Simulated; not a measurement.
# TbGe2Co2, PBE: a self-consistent calculation at fixed positions

Program: an electronic-structure code (development build), plane waves with its own PAW datasets. The cell matches entry 1006162 of the Crystallography Open Database, at 1.038 times its volume per atom.

## Input

Lengths are in Å, energies in eV and positions fractional. Keys for the starting density, mixing and convergence are left out.

```yaml
crystal:
  lattice:
    - [-2.0143822, 2.0143822, 5.11569042]
    - [2.0143822, -2.0143822, 5.11569042]
    - [2.0143822, 2.0143822, -5.11569042]
  atoms:
    - { symbol: Tb, position: [0.0, 0.0, 0.0] }
    - { symbol: Ge, position: [0.3725, 0.3725, 0.0] }
    - { symbol: Ge, position: [0.6275, 0.6275, 0.0] }
    - { symbol: Co, position: [0.75, 0.25, 0.5] }
    - { symbol: Co, position: [0.25, 0.75, 0.5] }
kpoints:
  mp_grid: { grid: [5, 5, 6], shift: [0.5, 0.5, 0.0] }
magnetization:
  spin_polarized: true
scf:
  occupations: { method: fermi_dirac }
hamiltonian:
  pseudopotentials: { kind: paw }
  xc: pbe
basis:
  ecutwfc: 420
```

## Result

- Free energy: -28789.0084 eV per cell, -5757.8017 eV per atom (its zero depends on the PAW datasets)
- Energy extrapolated to zero smearing: -28788.8702 eV per cell
- Valence electrons: 81
- k-points at the start of the run: 48
- Spin: collinear
- Total spin moment of the cell: about 6.1 μB

Electrons near each atom are the smooth valence density's integral over a sphere (radii in Å: Tb 1.40, Ge 1.40, Co 1.39). The spheres may overlap, only waves up to 11 Å⁻¹ are summed, and the values aren't ionic charges. The spin moments are the program's own, from other spheres that don't overlap.

| Atom | Electrons | Spin moment, μB |
|---|---|---|
| Tb 1 | 16.73 | 5.85 |
| Ge 2 | 13.31 | -0.01 |
| Ge 3 | 13.31 | -0.01 |
| Co 4 | 16.78 | 0.13 |
| Co 5 | 16.78 | 0.13 |

Long-wave Fourier components of the smooth valence density, as its integral over the cell times exp(-iG·r), in electrons:

| h k l | d, Å | Re | Im |
|---|---|---|---|
| 1 1 -1 | 5.116 | -15.7 | 0.00 |
| 0 1 0 | 3.749 | -1.68 | 0.00 |
| 0 1 -1 | 3.749 | -1.68 | 0.00 |
| 1 0 0 | 3.749 | -1.68 | 0.00 |
| 1 0 -1 | 3.749 | -1.68 | 0.00 |
| 0 0 1 | 2.849 | 5.21 | 0.00 |
| 1 -1 0 | 2.849 | 5.21 | 0.00 |
| 1 2 -2 | 2.603 | 23.3 | 0.00 |
| 1 2 -1 | 2.603 | 23.3 | 0.00 |
| 2 1 -2 | 2.603 | 23.3 | 0.00 |
| 2 1 -1 | 2.603 | 23.3 | 0.00 |
| 2 2 -2 | 2.558 | 15.4 | 0.00 |
| 0 2 -1 | 2.489 | 31.8 | 0.00 |
| 1 1 0 | 2.489 | 31.8 | 0.00 |

This state isn't known to be the ground state. An open f shell has many self-consistent states, and a run often ends in a higher one.
